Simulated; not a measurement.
# Pu2O4, PBE +U: a self-consistent calculation at fixed positions

Program: an electronic-structure code (development build), plane waves with its own PAW datasets. The cell is a known structure type with other elements put in, at an estimated volume. It was generated, and needn't be a real material.

## Input

Lengths are in Å, energies in eV and positions fractional. Keys for the starting density, mixing and convergence are left out.

```yaml
crystal:
  lattice:
    - [2.71049051, 2.71049051, 0.0]
    - [-2.71049051, 2.71049051, 0.0]
    - [0.0, 0.0, 5.42098102]
  atoms:
    - { symbol: Pu, position: [0.0, 0.0, 0.0], spin: 4.0 }
    - { symbol: Pu, position: [0.5, 0.5, 0.5], spin: 4.0 }
    - { symbol: O, position: [0.5, 0.0, 0.25] }
    - { symbol: O, position: [0.0, 0.5, 0.75] }
    - { symbol: O, position: [0.5, 0.0, 0.75] }
    - { symbol: O, position: [0.0, 0.5, 0.25] }
kpoints:
  mp_grid: { grid: [5, 5, 4], shift: [0.0, 0.0, 0.0] }
magnetization:
  spin_polarized: true
scf:
  occupations: { method: gaussian, width: 0.0448 }
hamiltonian:
  pseudopotentials: { kind: paw }
  xc: pbe
  hubbard:
    projectors: all-electron-ortho-atomic
    sites: [{ species: Pu, l: f, u_eff: 2.41 }]
basis:
  ecutwfc: 420
```

## Result

- Free energy: -32419.8383 eV per cell, -5403.3064 eV per atom (its zero depends on the PAW datasets)
- Energy extrapolated to zero smearing: -32419.8383 eV per cell
- Valence electrons: 56
- k-points at the start of the run: 51 (the crystal's symmetry wasn't imposed)
- Spin: collinear
- Total spin moment of the cell: about 8.0 μB

Electrons near each atom are the smooth valence density's integral over a sphere (radii in Å: Pu 1.40, O 0.95). The spheres may overlap, only waves up to 11 Å⁻¹ are summed, and the values aren't ionic charges. The spin moments are the program's own, from other spheres that don't overlap.

| Atom | Electrons | Spin moment, μB |
|---|---|---|
| Pu 1 | 13.22 | 3.71 |
| Pu 2 | 13.22 | 3.71 |
| O 3 | 5.72 | -0.07 |
| O 4 | 5.72 | -0.07 |
| O 5 | 5.72 | -0.07 |
| O 6 | 5.72 | -0.07 |

Long-wave Fourier components of the smooth valence density, as the integral over the cell of the density times exp(-iG·r), in electrons:

| h k l | d, Å | Re | Im |
|---|---|---|---|
| 0 1 1 | 3.130 | 15.6 | 0.00 |
| 0 1 -1 | 3.130 | 15.6 | 0.00 |
| 1 0 1 | 3.130 | 15.6 | 0.00 |
| 1 0 -1 | 3.130 | 15.6 | 0.00 |
| 0 0 2 | 2.711 | -4.18 | 0.00 |
| 1 1 0 | 2.711 | -4.19 | 0.00 |
| 1 -1 0 | 2.711 | -4.19 | 0.00 |
| 0 2 0 | 1.917 | 17.5 | 0.00 |
| 1 1 2 | 1.917 | 17.5 | 0.00 |
| 1 1 -2 | 1.917 | 17.5 | 0.00 |
| 1 -1 2 | 1.917 | 17.5 | 0.00 |
| 1 -1 -2 | 1.917 | 17.5 | 0.00 |
| 2 0 0 | 1.917 | 17.5 | 0.00 |
| 1 2 0 | 1.714 | -0.07 | 0.00 |

This state isn't known to be the ground state. An open f shell has many self-consistent states, and a run often ends in a higher one.
